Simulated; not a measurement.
# Sb2Be2Na2, a composed functional: a self-consistent calculation at fixed positions

Program: an electronic-structure code (development build), plane waves with its own PAW datasets. The cell is disordered. It was generated, and needn't be a real material.

## Input

Lengths are in Å, energies in eV and positions fractional. Keys for the starting density, mixing and convergence are left out.

```yaml
crystal:
  lattice:
    - [5.620848, 0.415094, -0.545243]
    - [-0.040877, 5.070248, 0.264468]
    - [0.91697, 0.074634, 5.335477]
  atoms:
    - { symbol: Sb, position: [0.644092, 0.122901, 0.071982] }
    - { symbol: Sb, position: [0.831931, 0.588985, 0.80539] }
    - { symbol: Be, position: [0.541434, 0.542294, 0.427745] }
    - { symbol: Be, position: [0.636759, 0.995311, 0.551397] }
    - { symbol: Na, position: [0.076657, 0.414365, 0.297146] }
    - { symbol: Na, position: [0.178061, 0.041934, 0.811932] }
kpoints:
  mp_grid: { grid: [3, 4, 4], shift: [0.0, 0.0, 0.0] }
magnetization:
  spin_polarized: false
scf:
  occupations: { method: gaussian, width: 0.0512 }
  lower_state_search: "off"
hamiltonian:
  pseudopotentials: { kind: paw }
  xc: { exchange: slater, correlation: pbe }
basis:
  ecutwfc: 420
```

## Result

- Free energy: -15632.8487 eV per cell, -2605.4748 eV per atom (its zero depends on the PAW datasets)
- Energy extrapolated to zero smearing: -15632.8469 eV per cell
- Valence electrons: 52
- k-points at the start of the run: 26
- Spin: not polarised

Electrons near each atom are the smooth valence density's integral over a sphere (radii in Å: Sb 1.40, Be 1.31, Na 1.40). The spheres may overlap, only waves up to 11 Å⁻¹ are summed, and the values aren't ionic charges.

| Atom | Electrons |
|---|---|
| Sb 1 | 13.04 |
| Sb 2 | 13.08 |
| Be 3 | 1.25 |
| Be 4 | 1.40 |
| Na 5 | 8.28 |
| Na 6 | 8.29 |

Long-wave Fourier components of the smooth valence density, as the integral over the cell of the density times exp(-iG·r), in electrons:

| h k l | d, Å | Re | Im |
|---|---|---|---|
| 1 0 0 | 5.638 | 6.79 | 11.4 |
| 0 0 1 | 5.390 | 13.6 | 5.86 |
| 0 1 0 | 5.059 | -0.73 | -7.64 |
| 1 0 1 | 4.041 | -5.94 | 13.5 |
| 1 1 0 | 3.874 | -14.0 | -1.80 |
| 0 1 1 | 3.803 | -2.05 | -3.32 |
| 1 0 -1 | 3.765 | -1.29 | 3.57 |
| 1 -1 0 | 3.665 | -8.56 | -7.62 |
| 0 1 -1 | 3.584 | 17.7 | -5.72 |
| 1 1 1 | 3.296 | 14.5 | 3.50 |
| 1 -1 1 | 3.035 | 13.6 | 5.52 |
| 1 -1 -1 | 3.027 | -24.0 | -17.2 |
| 1 1 -1 | 3.014 | -12.7 | 4.56 |
| 2 0 0 | 2.819 | -6.30 | -11.7 |

This state isn't known to be the ground state.
